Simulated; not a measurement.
# Cu4NiSi2S7, a composed functional: a self-consistent calculation at fixed positions

Program: an electronic-structure code (development build), plane waves with its own PAW datasets. The cell is disordered. It was generated, and needn't be a real material.

## Input

Lengths are in Å, energies in eV and positions fractional. Keys for the starting density, mixing and convergence are left out.

```yaml
crystal:
  lattice:
    - [6.069945, 1.39579, -0.121104]
    - [-0.481051, 6.340783, -0.987375]
    - [-0.15721, -0.114599, 6.86224]
  atoms:
    - { symbol: Cu, position: [0.405945, 0.661944, 0.679803] }
    - { symbol: Cu, position: [0.095345, 0.710675, 0.350494] }
    - { symbol: Ni, position: [0.784208, 0.738473, 0.034859] }
    - { symbol: Cu, position: [0.746382, 0.090863, 0.361193] }
    - { symbol: Cu, position: [0.415514, 0.366819, 0.125572] }
    - { symbol: Si, position: [0.084969, 0.035895, 0.675474] }
    - { symbol: Si, position: [0.260286, 0.871652, 0.044676] }
    - { symbol: S, position: [0.409581, 0.23225, 0.644161] }
    - { symbol: S, position: [0.705313, 0.939827, 0.723878] }
    - { symbol: S, position: [0.79123, 0.506385, 0.467545] }
    - { symbol: S, position: [0.74822, 0.378175, 0.785804] }
    - { symbol: S, position: [0.51104, 0.76966, 0.331638] }
    - { symbol: S, position: [0.161683, 0.179804, 0.343959] }
    - { symbol: S, position: [0.93115, 0.161188, 0.029576] }
kpoints:
  mp_grid: { grid: [3, 3, 3], shift: [0.0, 0.5, 0.0] }
magnetization:
  spin_polarized: false
scf:
  occupations: { method: fermi_dirac }
  lower_state_search: "off"
hamiltonian:
  pseudopotentials: { kind: paw }
  xc: { exchange: rpbe, correlation: lda }
basis:
  ecutwfc: 420
```

## Result

- Free energy: -40277.5112 eV per cell, -2876.9651 eV per atom (its zero depends on the PAW datasets)
- Energy extrapolated to zero smearing: -40277.3711 eV per cell
- Valence electrons: 144
- k-points at the start of the run: 14
- Spin: not polarised

Electrons near each atom are the smooth valence density's integral over a sphere (radii in Å: Cu 1.40, Ni 1.38, Si 1.40, S 1.32). The spheres may overlap, only waves up to 11 Å⁻¹ are summed, and the values aren't ionic charges.

| Atom | Electrons |
|---|---|
| Cu 1 | 18.12 |
| Cu 2 | 18.13 |
| Ni 3 | 17.02 |
| Cu 4 | 18.12 |
| Cu 5 | 17.96 |
| Si 6 | 2.93 |
| Si 7 | 2.91 |
| S 8 | 5.21 |
| S 9 | 5.19 |
| S 10 | 5.12 |
| S 11 | 5.20 |
| S 12 | 5.21 |
| S 13 | 5.21 |
| S 14 | 5.23 |

Long-wave Fourier components of the smooth valence density, as its integral over the cell times exp(-iG·r), in electrons:

| h k l | d, Å | Re | Im |
|---|---|---|---|
| 0 0 1 | 6.766 | -7.18 | -23.0 |
| 0 1 0 | 6.276 | -4.96 | 17.6 |
| 1 0 0 | 6.157 | -12.0 | 10.8 |
| 0 1 -1 | 5.029 | -1.25 | 2.58 |
| 1 1 0 | 4.755 | 17.6 | 28.2 |
| 1 0 -1 | 4.601 | -7.46 | 22.8 |
| 1 0 1 | 4.508 | -0.41 | -7.71 |
| 0 1 1 | 4.267 | -14.9 | -9.27 |
| 1 1 -1 | 4.174 | -50.6 | -4.87 |
| 1 -1 0 | 4.107 | 11.3 | 9.81 |
| 1 -1 1 | 3.665 | 21.2 | -11.2 |
| 1 1 1 | 3.657 | 12.6 | 3.86 |
| 0 0 2 | 3.383 | -7.46 | -2.35 |
| 1 -1 -1 | 3.374 | 44.7 | -11.8 |

This state isn't known to be the ground state.
